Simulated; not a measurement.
# Gd3As3C2CuRb, a composed functional: a self-consistent calculation at fixed positions

Program: an electronic-structure code (development build), plane waves with its own PAW datasets. The cell is a stack of two films. It was generated, and needn't be a real material.

## Input

Lengths are in Å, energies in eV and positions fractional. Keys for the starting density, mixing and convergence are left out.

```yaml
crystal:
  lattice:
    - [4.340725, 0.00939, 0.026059]
    - [-0.011761, -5.405539, -0.010445]
    - [0.06919, 0.022143, 11.403799]
  atoms:
    - { symbol: Gd, position: [0.84113, 0.046587, 0.094342], spin: 7.0 }
    - { symbol: Gd, position: [0.352034, 0.544437, 0.284676], spin: 7.0 }
    - { symbol: Gd, position: [0.84199, 0.048903, 0.47647], spin: 7.0 }
    - { symbol: As, position: [0.845315, 0.54365, 0.096088] }
    - { symbol: As, position: [0.345823, 0.040025, 0.284036] }
    - { symbol: As, position: [0.849847, 0.544679, 0.473709] }
    - { symbol: C, position: [0.81622, 0.222876, 0.688679] }
    - { symbol: C, position: [0.816172, 0.475158, 0.691857] }
    - { symbol: Cu, position: [0.819467, 0.850914, 0.69409], spin: 1.0 }
    - { symbol: Rb, position: [0.314285, 0.348762, 0.878239] }
kpoints:
  mp_grid: { grid: [4, 4, 2], shift: [0.0, 0.0, 0.0] }
magnetization:
  spin_polarized: true
scf:
  occupations: { method: methfessel_paxton, width: 0.1929 }
hamiltonian:
  pseudopotentials: { kind: paw }
  xc: { exchange: { b88: 0.63, slater: 0.37 }, correlation: vwn5 }
basis:
  ecutwfc: 420
```

## Result

- Free energy: -52931.5533 eV per cell, -5293.1553 eV per atom (its zero depends on the PAW datasets)
- Energy extrapolated to zero smearing: -52931.5650 eV per cell
- Valence electrons: 135
- k-points at the start of the run: 20
- Spin: collinear
- Total spin moment of the cell: about 21.0 μB

Electrons near each atom are the smooth valence density's integral over a sphere (radii in Å: Gd 1.40, As 1.40, C 1.06, Cu 1.40, Rb 1.40). The spheres may overlap, only waves up to 11 Å⁻¹ are summed, and the values aren't ionic charges. The spin moments are the program's own, from other spheres that don't overlap.

| Atom | Electrons | Spin moment, μB |
|---|---|---|
| Gd 1 | 15.78 | 6.85 |
| Gd 2 | 15.79 | 6.87 |
| Gd 3 | 15.82 | 6.82 |
| As 4 | 14.27 | -0.04 |
| As 5 | 14.30 | -0.06 |
| As 6 | 14.19 | -0.10 |
| C 7 | 4.02 | -0.01 |
| C 8 | 3.91 | 0.00 |
| Cu 9 | 18.60 | -0.01 |
| Rb 10 | 7.48 | 0.01 |

Long-wave Fourier components of the smooth valence density, as its integral over the cell times exp(-iG·r), in electrons:

| h k l | d, Å | Re | Im |
|---|---|---|---|
| 0 0 1 | 11.403 | -15.1 | -23.3 |
| 0 0 2 | 5.702 | -6.73 | -15.0 |
| 0 1 0 | 5.405 | 4.55 | 3.88 |
| 0 1 -1 | 4.892 | 0.16 | -12.0 |
| 0 1 1 | 4.877 | -10.5 | -2.06 |
| 1 0 0 | 4.340 | 21.0 | 37.0 |
| 1 0 1 | 4.073 | -24.5 | 1.86 |
| 1 0 -1 | 4.040 | 16.0 | -20.9 |
| 0 1 -2 | 3.930 | -13.9 | 0.19 |
| 0 1 2 | 3.915 | 5.92 | -17.7 |
| 0 0 3 | 3.801 | 3.17 | -21.8 |
| 1 0 2 | 3.474 | 58.9 | 6.32 |
| 1 0 -2 | 3.434 | -14.1 | 47.8 |
| 1 -1 0 | 3.392 | 15.5 | 5.36 |

This state isn't known to be the ground state.
